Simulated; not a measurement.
# P4S8, r2SCAN: a self-consistent calculation at fixed positions

Program: an electronic-structure code (development build), plane waves with its own PAW datasets. The cell is a known structure type with other elements put in, at an estimated volume. It was generated, and needn't be a real material.

## Input

Lengths are in Å, energies in eV and positions fractional. Keys for the starting density, mixing and convergence are left out.

```yaml
crystal:
  lattice:
    - [8.156972, 0.0, 0.0]
    - [0.0, 6.848473, 0.0]
    - [0.0, 0.0, 3.977694]
  atoms:
    - { symbol: P, position: [0.125, 0.25, 0.25] }
    - { symbol: P, position: [0.875, 0.75, 0.75] }
    - { symbol: P, position: [0.625, 0.25, 0.75] }
    - { symbol: P, position: [0.375, 0.75, 0.25] }
    - { symbol: S, position: [0.07, 0.88, 0.25] }
    - { symbol: S, position: [0.93, 0.12, 0.75] }
    - { symbol: S, position: [0.57, 0.62, 0.75] }
    - { symbol: S, position: [0.43, 0.38, 0.25] }
    - { symbol: S, position: [0.82, 0.47, 0.25] }
    - { symbol: S, position: [0.18, 0.53, 0.75] }
    - { symbol: S, position: [0.32, 0.03, 0.75] }
    - { symbol: S, position: [0.68, 0.97, 0.25] }
kpoints:
  mp_grid: { grid: [3, 3, 5], shift: [0.5, 0.0, 0.5] }
magnetization:
  spin_polarized: false
scf:
  occupations: { method: fermi_dirac }
  lower_state_search: "off"
hamiltonian:
  pseudopotentials: { kind: paw }
  xc: r2scan
basis:
  ecutwfc: 500
```

## Result

- Free energy: -10272.1204 eV per cell, -856.0100 eV per atom (its zero depends on the PAW datasets)
- Energy extrapolated to zero smearing: -10271.9770 eV per cell
- Valence electrons: 68
- k-points at the start of the run: 12
- Spin: not polarised

Electrons near each atom are the smooth valence density's integral over a sphere (radii in Å: P 1.39, S 1.32). The spheres may overlap, only waves up to 11 Å⁻¹ are summed, and the values aren't ionic charges.

| Atom | Electrons |
|---|---|
| P 1 | 3.90 |
| P 2 | 3.90 |
| P 3 | 3.90 |
| P 4 | 3.90 |
| S 5 | 5.07 |
| S 6 | 5.07 |
| S 7 | 5.07 |
| S 8 | 5.07 |
| S 9 | 5.02 |
| S 10 | 5.02 |
| S 11 | 5.02 |
| S 12 | 5.02 |

Long-wave Fourier components of the smooth valence density, as its integral over the cell times exp(-iG·r), in electrons:

| h k l | d, Å | Re | Im |
|---|---|---|---|
| 1 1 0 | 5.245 | 4.21 | 0.00 |
| 1 -1 0 | 5.245 | 4.21 | 0.00 |
| 2 0 0 | 4.079 | -0.12 | 0.00 |
| 1 0 1 | 3.575 | 0.21 | 0.00 |
| 1 0 -1 | 3.575 | -0.21 | 0.00 |
| 0 2 0 | 3.424 | 4.16 | 0.00 |
| 1 1 1 | 3.169 | 0.93 | 0.00 |
| 1 1 -1 | 3.169 | -0.93 | 0.00 |
| 1 -1 1 | 3.169 | -0.93 | 0.00 |
| 1 -1 -1 | 3.169 | 0.93 | 0.00 |
| 1 2 0 | 3.157 | 0.95 | 0.00 |
| 1 -2 0 | 3.157 | -0.95 | 0.00 |
| 2 1 1 | 2.629 | -10.4 | 0.00 |
| 2 1 -1 | 2.629 | 10.4 | 0.00 |

This state isn't known to be the ground state.
